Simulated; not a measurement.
# KF3V, HSE06: a self-consistent calculation at fixed positions

Program: an electronic-structure code (development build), plane waves with its own PAW datasets. The cell is a known structure type with other elements put in, at an estimated volume. It was generated, and needn't be a real material.

## Input

Lengths are in Å, energies in eV and positions fractional. Keys for the starting density, mixing and convergence are left out.

```yaml
crystal:
  lattice:
    - [4.08283, 0.0, 0.0]
    - [0.0, 4.08283, 0.0]
    - [0.0, 0.0, 4.08283]
  atoms:
    - { symbol: K, position: [0.0, 0.0, 0.0] }
    - { symbol: F, position: [0.0, 0.5, 0.5] }
    - { symbol: F, position: [0.5, 0.0, 0.5] }
    - { symbol: F, position: [0.5, 0.5, 0.0] }
    - { symbol: V, position: [0.5, 0.5, 0.5], spin: 2.0 }
kpoints:
  mp_grid: { grid: [5, 5, 5], shift: [0, 0, 0] }
magnetization:
  spin_polarized: true
scf:
  occupations: { method: fermi_dirac }
hamiltonian:
  pseudopotentials: { kind: paw }
  xc: hse06
basis:
  ecutwfc: 420
```

## Result

- Free energy: -6880.9397 eV per cell, -1376.1879 eV per atom (its zero depends on the PAW datasets)
- Energy extrapolated to zero smearing: -6880.9397 eV per cell
- Valence electrons: 43
- k-points at the start of the run: 10
- Spin: collinear
- Total spin moment of the cell: about 3.0 μB

Electrons near each atom are the smooth valence density's integral over a sphere (radii in Å: K 1.40, F 0.96, V 1.40). The spheres may overlap, only waves up to 11 Å⁻¹ are summed, and the values aren't ionic charges. The spin moments are the program's own, from other spheres that don't overlap.

| Atom | Electrons | Spin moment, μB |
|---|---|---|
| K 1 | 7.83 | 0.00 |
| F 2 | 6.79 | 0.03 |
| F 3 | 6.79 | 0.03 |
| F 4 | 6.79 | 0.03 |
| V 5 | 12.47 | 2.24 |

Long-wave Fourier components of the smooth valence density, as its integral over the cell times exp(-iG·r), in electrons:

| h k l | d, Å | Re | Im |
|---|---|---|---|
| 0 0 1 | 4.083 | -9.85 | 0.00 |
| 0 1 0 | 4.083 | -9.85 | 0.00 |
| 1 0 0 | 4.083 | -9.85 | 0.00 |
| 0 1 1 | 2.887 | 7.62 | 0.00 |
| 0 1 -1 | 2.887 | 7.62 | 0.00 |
| 1 0 1 | 2.887 | 7.62 | 0.00 |
| 1 0 -1 | 2.887 | 7.62 | 0.00 |
| 1 1 0 | 2.887 | 7.62 | 0.00 |
| 1 -1 0 | 2.887 | 7.62 | 0.00 |
| 1 1 1 | 2.357 | 11.0 | 0.00 |
| 1 1 -1 | 2.357 | 11.0 | 0.00 |
| 1 -1 1 | 2.357 | 11.0 | 0.00 |
| 1 -1 -1 | 2.357 | 11.0 | 0.00 |
| 0 0 2 | 2.041 | 21.4 | 0.00 |

This state isn't known to be the ground state. A hybrid can settle in a wrong state on a partly filled d or f shell, so these values are doubtful.
